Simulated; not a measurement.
# Cs2MoCl6, PBE +U: a self-consistent calculation at fixed positions

Program: an electronic-structure code (development build), plane waves with its own PAW datasets. The cell is strained, with displaced atoms. It was generated, and needn't be a real material.

## Input

Lengths are in Å, energies in eV and positions fractional. Keys for the starting density, mixing and convergence are left out.

```yaml
crystal:
  lattice:
    - [-0.041882, 5.232799, 5.242244]
    - [5.169434, 0.036456, 5.163906]
    - [5.221077, 5.206104, -0.015187]
  atoms:
    - { symbol: Cs, position: [0.285539, 0.242109, 0.211309] }
    - { symbol: Cs, position: [0.768193, 0.772753, 0.708176] }
    - { symbol: Mo, position: [0.999147, 0.992116, 0.025181] }
    - { symbol: Cl, position: [0.209926, 0.77786, 0.218564] }
    - { symbol: Cl, position: [0.223363, 0.759833, 0.76113] }
    - { symbol: Cl, position: [0.738073, 0.263364, 0.771263] }
    - { symbol: Cl, position: [0.789576, 0.271674, 0.186067] }
    - { symbol: Cl, position: [0.198112, 0.190588, 0.801145] }
    - { symbol: Cl, position: [0.779652, 0.747222, 0.224273] }
kpoints:
  mp_grid: { grid: [3, 3, 3], shift: [0.0, 0.0, 0.5] }
magnetization:
  spin_polarized: true
scf:
  occupations: { method: fermi_dirac, width: 0.0486 }
hamiltonian:
  pseudopotentials: { kind: paw }
  xc: pbe
  hubbard:
    projectors: all-electron-ortho-atomic
    sites:
      - { species: Mo, l: d, u_eff: 0.52 }
      - { species: Cl, l: p, u_eff: 0.0 }
    v: [{ species: [Mo, Cl], l: [d, p], v: 0.53, r_cut: 2.496 }]
basis:
  ecutwfc: 420
```

## Result

- Free energy: -22786.2375 eV per cell, -2531.8042 eV per atom (its zero depends on the PAW datasets)
- Energy extrapolated to zero smearing: -22786.2357 eV per cell
- Valence electrons: 74
- k-points at the start of the run: 14
- Spin: collinear
- Total spin moment of the cell: about 2.0 μB

Electrons near each atom are the smooth valence density's integral over a sphere (radii in Å: Cs 1.40, Mo 1.40, Cl 1.28). The spheres may overlap, only waves up to 11 Å⁻¹ are summed, and the values aren't ionic charges. The spin moments are the program's own, from other spheres that don't overlap.

| Atom | Electrons | Spin moment, μB |
|---|---|---|
| Cs 1 | 6.69 | 0.00 |
| Cs 2 | 6.69 | 0.01 |
| Mo 3 | 13.02 | 1.02 |
| Cl 4 | 6.41 | 0.06 |
| Cl 5 | 6.20 | 0.01 |
| Cl 6 | 6.20 | 0.00 |
| Cl 7 | 6.27 | 0.05 |
| Cl 8 | 6.45 | 0.04 |
| Cl 9 | 6.22 | 0.02 |

Long-wave Fourier components of the smooth valence density, as the integral over the cell of the density times exp(-iG·r), in electrons:

| h k l | d, Å | Re | Im |
|---|---|---|---|
| 1 0 0 | 6.072 | 17.5 | 0.66 |
| 0 0 1 | 6.030 | 18.9 | -1.40 |
| 1 1 1 | 6.007 | 15.7 | -0.29 |
| 0 1 0 | 5.951 | 15.0 | 0.88 |
| 0 1 1 | 5.216 | 10.4 | -4.23 |
| 1 1 0 | 5.210 | 11.8 | -0.64 |
| 1 0 1 | 5.201 | 10.8 | -3.53 |
| 1 0 -1 | 3.719 | 9.90 | -0.34 |
| 2 1 1 | 3.703 | 10.1 | -6.16 |
| 1 1 2 | 3.687 | 8.85 | -1.52 |
| 1 -1 0 | 3.679 | 8.74 | -5.63 |
| 0 1 -1 | 3.659 | 8.68 | -3.59 |
| 1 2 1 | 3.653 | 9.48 | -3.56 |
| 2 1 0 | 3.167 | 7.69 | -1.62 |

This state isn't known to be the ground state.
